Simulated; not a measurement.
# TiS2Li, r2SCAN: a self-consistent calculation at fixed positions

Program: an electronic-structure code (development build), plane waves with its own PAW datasets. The cell matches entry 1529788 of the Crystallography Open Database, at 1.017 times its volume per atom.

## Input

Lengths are in Å, energies in eV and positions fractional. Keys for the starting density, mixing and convergence are left out.

```yaml
crystal:
  lattice:
    - [1.739052, 3.012125, 0.0]
    - [-1.739052, 3.012125, 0.0]
    - [0.0, 0.0, 6.222077]
  atoms:
    - { symbol: Ti, position: [0.0, 0.0, 0.0] }
    - { symbol: S, position: [0.33333, 0.33334, 0.238] }
    - { symbol: S, position: [0.66667, 0.66666, 0.762] }
    - { symbol: Li, position: [0.0, 0.0, 0.5] }
kpoints:
  mp_grid: { grid: [6, 6, 3], shift: [0.0, 0.0, 0.5] }
magnetization:
  spin_polarized: false
scf:
  occupations: { method: fermi_dirac, width: 0.0114 }
  lower_state_search: "off"
hamiltonian:
  pseudopotentials: { kind: paw }
  xc: r2scan
basis:
  ecutwfc: 500
```

## Result

- Free energy: -4527.6220 eV per cell, -1131.9055 eV per atom (its zero depends on the PAW datasets)
- Energy extrapolated to zero smearing: -4527.6208 eV per cell
- Valence electrons: 27
- k-points at the start of the run: 17
- Spin: not polarised

Electrons near each atom are the smooth valence density's integral over a sphere (radii in Å: Ti 1.40, S 1.32, Li 1.40). The spheres may overlap, only waves up to 11 Å⁻¹ are summed, and the values aren't ionic charges.

| Atom | Electrons |
|---|---|
| Ti 1 | 10.90 |
| S 2 | 5.47 |
| S 3 | 5.47 |
| Li 4 | 2.76 |

Long-wave Fourier components of the smooth valence density, as its integral over the cell times exp(-iG·r), in electrons:

| h k l | d, Å | Re | Im |
|---|---|---|---|
| 0 0 1 | 6.222 | 8.59 | 0.00 |
| 0 0 2 | 3.111 | 3.63 | 0.00 |
| 0 1 0 | 3.012 | 6.43 | 0.00 |
| 1 0 0 | 3.012 | 6.43 | 0.00 |
| 1 1 0 | 3.012 | 6.43 | 0.00 |
| 0 1 1 | 2.711 | 0.96 | 0.00 |
| 0 1 -1 | 2.711 | 8.50 | 0.00 |
| 1 0 1 | 2.711 | 0.96 | 0.00 |
| 1 0 -1 | 2.711 | 8.50 | 0.00 |
| 1 1 1 | 2.711 | 8.50 | 0.00 |
| 1 1 -1 | 2.711 | 0.96 | 0.00 |
| 0 1 2 | 2.164 | 7.58 | 0.00 |
| 0 1 -2 | 2.164 | 8.24 | 0.00 |
| 1 0 2 | 2.164 | 7.58 | 0.00 |

This state isn't known to be the ground state.
